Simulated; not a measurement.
# Cl6Al2, r2SCAN: a self-consistent calculation at fixed positions

Program: an electronic-structure code (development build), plane waves with its own PAW datasets. The cell is strained, with displaced atoms. It was generated, and needn't be a real material.

## Input

Lengths are in Å, energies in eV and positions fractional. Keys for the starting density, mixing and convergence are left out.

```yaml
crystal:
  lattice:
    - [5.161495, 3.004457, -0.005019]
    - [-1.730474, 3.021736, 0.01786]
    - [-0.028014, 0.034329, 8.499999]
  atoms:
    - { symbol: Cl, position: [0.022326, 0.037885, 0.975023] }
    - { symbol: Cl, position: [0.497577, 0.537915, 0.01074] }
    - { symbol: Cl, position: [0.22792, 0.529594, 0.346713] }
    - { symbol: Cl, position: [0.677981, 0.00368, 0.348226] }
    - { symbol: Cl, position: [0.310477, 0.972117, 0.65036] }
    - { symbol: Cl, position: [0.858637, 0.476263, 0.66178] }
    - { symbol: Al, position: [0.971087, 0.059033, 0.524178] }
    - { symbol: Al, position: [0.492871, 0.494364, 0.507167] }
kpoints:
  mp_grid: { grid: [3, 5, 2], shift: [0.0, 0.0, 0.5] }
magnetization:
  spin_polarized: false
scf:
  occupations: { method: gaussian, width: 0.0222 }
  lower_state_search: "off"
hamiltonian:
  pseudopotentials: { kind: paw }
  xc: r2scan
basis:
  ecutwfc: 500
```

## Result

- Free energy: -7586.5606 eV per cell, -948.3201 eV per atom (its zero depends on the PAW datasets)
- Energy extrapolated to zero smearing: -7586.5597 eV per cell
- Valence electrons: 48
- k-points at the start of the run: 15
- Spin: not polarised

Electrons near each atom are the smooth valence density's integral over a sphere (radii in Å: Cl 1.28, Al 1.40). The spheres may overlap, only waves up to 11 Å⁻¹ are summed, and the values aren't ionic charges.

| Atom | Electrons |
|---|---|
| Cl 1 | 6.03 |
| Cl 2 | 6.02 |
| Cl 3 | 6.31 |
| Cl 4 | 6.27 |
| Cl 5 | 6.33 |
| Cl 6 | 6.39 |
| Al 7 | 2.58 |
| Al 8 | 2.44 |

Long-wave Fourier components of the smooth valence density, as the integral over the cell of the density times exp(-iG·r), in electrons:

| h k l | d, Å | Re | Im |
|---|---|---|---|
| 0 0 1 | 8.500 | -5.74 | 1.14 |
| 1 0 0 | 5.972 | -0.34 | -2.19 |
| 1 0 -1 | 4.891 | 0.14 | -3.92 |
| 1 0 1 | 4.883 | 0.41 | 3.91 |
| 0 0 2 | 4.250 | 5.45 | 0.69 |
| 0 1 0 | 3.482 | -0.04 | 0.45 |
| 1 0 -2 | 3.465 | -0.38 | -0.10 |
| 1 0 2 | 3.460 | -0.73 | -0.91 |
| 0 1 1 | 3.234 | 0.49 | 0.54 |
| 0 1 -1 | 3.211 | -0.93 | -0.94 |
| 1 1 0 | 3.017 | 3.81 | -1.90 |
| 1 -1 0 | 2.999 | 0.53 | 2.57 |
| 2 0 0 | 2.986 | -1.15 | 1.48 |
| 1 1 1 | 2.851 | 17.4 | -2.68 |

This state isn't known to be the ground state.
